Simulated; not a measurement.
# Se4Cu2Al2, r2SCAN +U: a self-consistent calculation at fixed positions

Program: an electronic-structure code (development build), plane waves with its own PAW datasets. The cell matches entry 1542202 of the Crystallography Open Database, at 0.987 times its volume per atom.

## Input

Lengths are in Å, energies in eV and positions fractional. Keys for the starting density, mixing and convergence are left out.

```yaml
crystal:
  lattice:
    - [0.0, 5.592672, 0.0]
    - [5.592672, 0.0, 0.0]
    - [2.796336, 2.796336, -5.437347]
  atoms:
    - { symbol: Se, position: [0.375, 0.385, 0.75] }
    - { symbol: Se, position: [0.615, 0.125, 0.25] }
    - { symbol: Se, position: [0.875, 0.865, 0.75] }
    - { symbol: Se, position: [0.135, 0.625, 0.25] }
    - { symbol: Cu, position: [0.0, 0.0, 0.0] }
    - { symbol: Cu, position: [0.75, 0.25, 0.5] }
    - { symbol: Al, position: [0.5, 0.5, 0.0] }
    - { symbol: Al, position: [0.25, 0.75, 0.5] }
kpoints:
  mp_grid: { grid: [4, 4, 4], shift: [0.0, 0.0, 0.0] }
magnetization:
  spin_polarized: false
scf:
  occupations: { method: fermi_dirac }
  lower_state_search: "off"
hamiltonian:
  pseudopotentials: { kind: paw }
  xc: r2scan
  hubbard: { projectors: atomic, sites: [{ species: Cu, l: d, u_eff: 6.83 }] }
basis:
  ecutwfc: 500
```

## Result

- Free energy: -36261.2570 eV per cell, -4532.6571 eV per atom (its zero depends on the PAW datasets)
- Energy extrapolated to zero smearing: -36261.2570 eV per cell
- Valence electrons: 108
- k-points at the start of the run: 13
- Spin: not polarised

Electrons near each atom are the smooth valence density's integral over a sphere (radii in Å: Se 1.40, Cu 1.40, Al 1.40). The spheres may overlap, only waves up to 11 Å⁻¹ are summed, and the values aren't ionic charges.

| Atom | Electrons |
|---|---|
| Se 1 | 15.28 |
| Se 2 | 15.28 |
| Se 3 | 15.28 |
| Se 4 | 15.28 |
| Cu 5 | 18.59 |
| Cu 6 | 18.59 |
| Al 7 | 2.30 |
| Al 8 | 2.30 |

Eigenvalues of the Hubbard occupation matrices (for one spin):

- Cu 5 3d: 0.99 0.99 0.99 1.00 1.00
- Cu 6 3d: 0.99 0.99 0.99 1.00 1.00

Long-wave Fourier components of the smooth valence density, as its integral over the cell times exp(-iG·r), in electrons:

| h k l | d, Å | Re | Im |
|---|---|---|---|
| 0 1 0 | 4.973 | 14.3 | -14.3 |
| 0 1 1 | 4.973 | 14.3 | 14.3 |
| 1 0 0 | 4.973 | 14.3 | 14.3 |
| 1 0 1 | 4.973 | 14.3 | -14.3 |
| 1 1 0 | 3.198 | 31.2 | 45.4 |
| 1 1 2 | 3.198 | 31.2 | -45.4 |
| 1 -1 1 | 3.198 | 31.2 | 45.4 |
| 1 -1 -1 | 3.198 | 31.2 | -45.4 |
| 0 1 2 | 3.042 | 15.3 | -15.3 |
| 0 1 -1 | 3.042 | 15.3 | 15.3 |
| 1 0 2 | 3.042 | 15.3 | 15.3 |
| 1 0 -1 | 3.042 | 15.3 | -15.3 |
| 0 2 1 | 2.796 | -12.5 | 0.00 |
| 2 0 1 | 2.796 | -12.5 | 0.00 |

This state isn't known to be the ground state.
